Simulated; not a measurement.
# Si2Zr4, PBE: a self-consistent calculation at fixed positions

Program: an electronic-structure code (development build), plane waves with its own PAW datasets. The cell matches entry 1540891 of the Crystallography Open Database, at 1.028 times its volume per atom.

## Input

Lengths are in Å, energies in eV and positions fractional. Keys for the starting density, mixing and convergence are left out.

```yaml
crystal:
  lattice:
    - [0.0, 0.0, 5.421253]
    - [3.320669, -3.320669, 2.710627]
    - [3.320669, 3.320669, -2.710627]
  atoms:
    - { symbol: Si, position: [0.25, 0.0, 0.0] }
    - { symbol: Si, position: [0.75, 0.0, 0.0] }
    - { symbol: Zr, position: [0.667, 0.5, 0.834] }
    - { symbol: Zr, position: [0.167, 0.166, 0.5] }
    - { symbol: Zr, position: [0.333, 0.5, 0.166] }
    - { symbol: Zr, position: [0.833, 0.834, 0.5] }
kpoints:
  mp_grid: { grid: [4, 4, 4], shift: [0.0, 0.5, 0.5] }
magnetization:
  spin_polarized: false
scf:
  occupations: { method: fermi_dirac }
  lower_state_search: "off"
hamiltonian:
  pseudopotentials: { kind: paw }
  xc: pbe
basis:
  ecutwfc: 420
```

## Result

- Free energy: -18011.5984 eV per cell, -3001.9331 eV per atom (its zero depends on the PAW datasets)
- Energy extrapolated to zero smearing: -18011.5312 eV per cell
- Valence electrons: 56
- k-points at the start of the run: 11
- Spin: not polarised

Electrons near each atom are the smooth valence density's integral over a sphere (radii in Å: Si 1.40, Zr 1.40). The spheres may overlap, only waves up to 11 Å⁻¹ are summed, and the values aren't ionic charges.

| Atom | Electrons |
|---|---|
| Si 1 | 3.61 |
| Si 2 | 3.61 |
| Zr 3 | 10.03 |
| Zr 4 | 10.03 |
| Zr 5 | 10.03 |
| Zr 6 | 10.03 |

Long-wave Fourier components of the smooth valence density, as its integral over the cell times exp(-iG·r), in electrons:

| h k l | d, Å | Re | Im |
|---|---|---|---|
| 0 0 1 | 4.696 | -3.85 | 0.00 |
| 0 1 0 | 4.696 | -3.85 | 0.00 |
| 0 1 1 | 3.321 | -10.5 | 0.00 |
| 0 1 -1 | 3.321 | -10.5 | 0.00 |
| 2 1 -1 | 2.711 | 18.9 | 0.00 |
| 1 0 1 | 2.605 | -14.6 | 0.00 |
| 1 0 -2 | 2.605 | 14.6 | 0.00 |
| 1 1 1 | 2.605 | 14.6 | 0.00 |
| 1 1 -2 | 2.605 | -14.6 | 0.00 |
| 1 2 0 | 2.605 | -14.6 | 0.00 |
| 1 2 -1 | 2.605 | 14.6 | 0.00 |
| 1 -1 0 | 2.605 | 14.6 | 0.00 |
| 1 -1 -1 | 2.605 | -14.6 | 0.00 |
| 0 0 2 | 2.348 | 4.88 | 0.00 |

This state isn't known to be the ground state.
